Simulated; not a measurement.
# Pt8Eu2B2, PBE: a self-consistent calculation at fixed positions

Program: an electronic-structure code (development build), plane waves with its own PAW datasets. The cell is a slab in vacuum. It was generated, and needn't be a real material.

## Input

Lengths are in Å, energies in eV and positions fractional. Keys for the starting density, mixing and convergence are left out.

```yaml
crystal:
  lattice:
    - [7.552033, 0.0, 0.0]
    - [0.014328, -5.69904, 0.0]
    - [0.0, 0.0, 17.497295]
  atoms:
    - { symbol: Pt, position: [0.31795, 0.648052, 0.098765] }
    - { symbol: Pt, position: [0.304426, 0.17494, 0.102] }
    - { symbol: Pt, position: [0.304844, 0.932061, 0.228169] }
    - { symbol: Pt, position: [0.718843, 0.932461, 0.234576] }
    - { symbol: Pt, position: [0.711783, 0.18274, 0.083757] }
    - { symbol: Pt, position: [0.702009, 0.693765, 0.090984] }
    - { symbol: Eu, position: [0.509604, 0.45098, 0.233422] }
    - { symbol: Pt, position: [0.000836, 0.429313, 0.046172] }
    - { symbol: Pt, position: [0.999899, 0.886039, 0.13493] }
    - { symbol: Eu, position: [0.004271, 0.438811, 0.226409] }
    - { symbol: B, position: [0.504568, 0.420979, 0.038596] }
    - { symbol: B, position: [0.512915, 0.929716, 0.145407] }
kpoints:
  mp_grid: { grid: [3, 3, 1], shift: [0.0, 0.5, 0.0] }
magnetization:
  spin_polarized: false
scf:
  occupations: { method: fermi_dirac }
  lower_state_search: "off"
hamiltonian:
  pseudopotentials: { kind: paw }
  xc: pbe
basis:
  ecutwfc: 420
```

## Result

- Free energy: -118014.5682 eV per cell, -9834.5474 eV per atom (its zero depends on the PAW datasets)
- Energy extrapolated to zero smearing: -118013.5489 eV per cell
- Valence electrons: 184
- k-points at the start of the run: 5
- Spin: not polarised

Electrons near each atom are the smooth valence density's integral over a sphere (radii in Å: Pt 1.40, Eu 1.40, B 1.15). The spheres may overlap, only waves up to 11 Å⁻¹ are summed, and the values aren't ionic charges.

| Atom | Electrons |
|---|---|
| Pt 1 | 17.00 |
| Pt 2 | 16.97 |
| Pt 3 | 16.96 |
| Pt 4 | 16.86 |
| Pt 5 | 16.90 |
| Pt 6 | 17.00 |
| Eu 7 | 14.68 |
| Pt 8 | 16.74 |
| Pt 9 | 16.86 |
| Eu 10 | 14.63 |
| B 11 | 2.53 |
| B 12 | 2.99 |

Long-wave Fourier components of the smooth valence density, as its integral over the cell times exp(-iG·r), in electrons:

| h k l | d, Å | Re | Im |
|---|---|---|---|
| 0 0 1 | 17.497 | 101 | -129 |
| 0 0 2 | 8.749 | -23.5 | -108 |
| 1 0 0 | 7.552 | -2.24 | 2.62 |
| 1 0 1 | 6.934 | 4.69 | 8.25 |
| 1 0 -1 | 6.934 | 4.78 | -4.25 |
| 0 0 3 | 5.832 | -36.9 | -28.3 |
| 1 0 2 | 5.717 | 9.06 | 2.09 |
| 1 0 -2 | 5.717 | 12.3 | 4.83 |
| 0 1 0 | 5.699 | -1.10 | 5.93 |
| 0 1 1 | 5.419 | 2.03 | -8.11 |
| 0 1 -1 | 5.419 | -16.6 | 6.43 |
| 0 1 2 | 4.775 | -10.5 | -14.7 |
| 0 1 -2 | 4.775 | -23.2 | -8.60 |
| 1 0 3 | 4.616 | 3.63 | 0.60 |

This state isn't known to be the ground state.
